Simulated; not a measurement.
# LaP, r2SCAN: a self-consistent calculation at fixed positions

Program: an electronic-structure code (development build), plane waves with its own PAW datasets. The cell matches entry 9008659 of the Crystallography Open Database, at 0.981 times its volume per atom.

## Input

Lengths are in Å, energies in eV and positions fractional. Keys for the starting density, mixing and convergence are left out.

```yaml
crystal:
  lattice:
    - [0.0, 2.98769656, 2.98769656]
    - [2.98769656, 0.0, 2.98769656]
    - [2.98769656, 2.98769656, 0.0]
  atoms:
    - { symbol: La, position: [0.0, 0.0, 0.0] }
    - { symbol: P, position: [0.5, 0.5, 0.5] }
kpoints:
  mp_grid: { grid: [5, 5, 5], shift: [0.0, 0.0, 0.0] }
magnetization:
  spin_polarized: false
scf:
  occupations: { method: fermi_dirac }
  lower_state_search: "off"
hamiltonian:
  pseudopotentials: { kind: paw }
  xc: r2scan
basis:
  ecutwfc: 500
```

## Result

- Free energy: -7027.4420 eV per cell, -3513.7210 eV per atom (its zero depends on the PAW datasets)
- Energy extrapolated to zero smearing: -7027.4343 eV per cell
- Valence electrons: 16
- k-points at the start of the run: 10
- Spin: not polarised

Electrons near each atom are the smooth valence density's integral over a sphere (radii in Å: La 1.40, P 1.39). The spheres may overlap, only waves up to 11 Å⁻¹ are summed, and the values aren't ionic charges.

| Atom | Electrons |
|---|---|
| La 1 | 8.18 |
| P 2 | 4.61 |

Long-wave Fourier components of the smooth valence density, as its integral over the cell times exp(-iG·r), in electrons:

| h k l | d, Å | Re | Im |
|---|---|---|---|
| 0 0 1 | 3.450 | 2.48 | 0.00 |
| 0 1 0 | 3.450 | 2.48 | 0.00 |
| 1 0 0 | 3.450 | 2.48 | 0.00 |
| 1 1 1 | 3.450 | 2.48 | 0.00 |
| 0 1 1 | 2.988 | 5.82 | 0.00 |
| 1 0 1 | 2.988 | 5.82 | 0.00 |
| 1 1 0 | 2.988 | 5.82 | 0.00 |
| 0 1 -1 | 2.113 | 2.15 | 0.00 |
| 1 0 -1 | 2.113 | 2.15 | 0.00 |
| 1 1 2 | 2.113 | 2.15 | 0.00 |
| 1 2 1 | 2.113 | 2.15 | 0.00 |
| 1 -1 0 | 2.113 | 2.15 | 0.00 |
| 2 1 1 | 2.113 | 2.15 | 0.00 |
| 1 2 2 | 1.802 | 0.90 | 0.00 |

This state isn't known to be the ground state.
